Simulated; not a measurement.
# Cs4Ge2Se6, r2SCAN with spin-orbit coupling: a self-consistent calculation at fixed positions

Program: an electronic-structure code (development build), plane waves with its own PAW datasets. The cell is a known structure type with other elements put in, at an estimated volume. It was generated, and needn't be a real material.

## Input

Lengths are in Å, energies in eV and positions fractional. Keys for the starting density, mixing and convergence are left out.

```yaml
crystal:
  lattice:
    - [0.0, 7.224142, 0.0]
    - [7.03249, -3.612071, 0.0]
    - [1.233163, 3.612071, -8.248362]
  atoms:
    - { symbol: Cs, position: [0.87773, 0.56934, 0.81388] }
    - { symbol: Cs, position: [0.12227, 0.43066, 0.18612] }
    - { symbol: Cs, position: [0.28174, 0.20058, 0.6371] }
    - { symbol: Cs, position: [0.71826, 0.79942, 0.3629] }
    - { symbol: Ge, position: [0.43522, 0.05449, 0.18405] }
    - { symbol: Ge, position: [0.56478, 0.94551, 0.81595] }
    - { symbol: Se, position: [0.7426, 0.0, 0.0] }
    - { symbol: Se, position: [0.2574, 0.0, 0.0] }
    - { symbol: Se, position: [0.5697, 0.364, 0.2246] }
    - { symbol: Se, position: [0.4303, 0.636, 0.7754] }
    - { symbol: Se, position: [0.2107, 0.8245, 0.4031] }
    - { symbol: Se, position: [0.7893, 0.1755, 0.5969] }
kpoints:
  mp_grid: { grid: [3, 3, 3], shift: [0.0, 0.0, 0.5] }
magnetization:
  noncollinear: true
  spin_orbit: true
scf:
  occupations: { method: fermi_dirac }
hamiltonian:
  pseudopotentials: { kind: paw_fr }
  xc: r2scan
basis:
  ecutwfc: 500
```

## Result

- Free energy: -64154.2600 eV per cell, -5346.1883 eV per atom (its zero depends on the PAW datasets)
- Energy extrapolated to zero smearing: -64154.2600 eV per cell
- Valence electrons: 160
- k-points at the start of the run: 27 (the crystal's symmetry wasn't imposed)
- Spin: spinor wavefunctions, with every site's spin moment under 0.01 μB

Electrons near each atom are the smooth valence density's integral over a sphere (radii in Å: Cs 1.40, Ge 1.40, Se 1.40). The spheres may overlap, only waves up to 11 Å⁻¹ are summed, and the values aren't ionic charges.

| Atom | Electrons |
|---|---|
| Cs 1 | 6.69 |
| Cs 2 | 6.69 |
| Cs 3 | 6.69 |
| Cs 4 | 6.69 |
| Ge 5 | 13.27 |
| Ge 6 | 13.27 |
| Se 7 | 15.13 |
| Se 8 | 15.13 |
| Se 9 | 15.17 |
| Se 10 | 15.17 |
| Se 11 | 15.14 |
| Se 12 | 15.14 |

Long-wave Fourier components of the smooth valence density, as its integral over the cell times exp(-iG·r), in electrons:

| h k l | d, Å | Re | Im |
|---|---|---|---|
| 0 0 1 | 8.248 | 16.7 | 0.00 |
| 0 1 0 | 6.955 | 39.0 | 0.00 |
| 1 0 1 | 6.118 | -26.7 | 0.00 |
| 1 -1 0 | 6.118 | -26.7 | 0.00 |
| 1 0 0 | 5.843 | -36.3 | 0.00 |
| 1 -1 1 | 5.843 | -36.3 | 0.00 |
| 0 1 1 | 5.753 | 7.10 | 0.00 |
| 0 1 -1 | 4.968 | 26.6 | 0.00 |
| 1 0 2 | 4.322 | 39.1 | 0.00 |
| 1 -1 -1 | 4.322 | 39.1 | 0.00 |
| 0 0 2 | 4.124 | -12.8 | 0.00 |
| 1 0 -1 | 4.040 | -3.70 | 0.00 |
| 1 -1 2 | 4.040 | -3.70 | 0.00 |
| 1 1 1 | 3.908 | -14.7 | 0.00 |

This state isn't known to be the ground state.
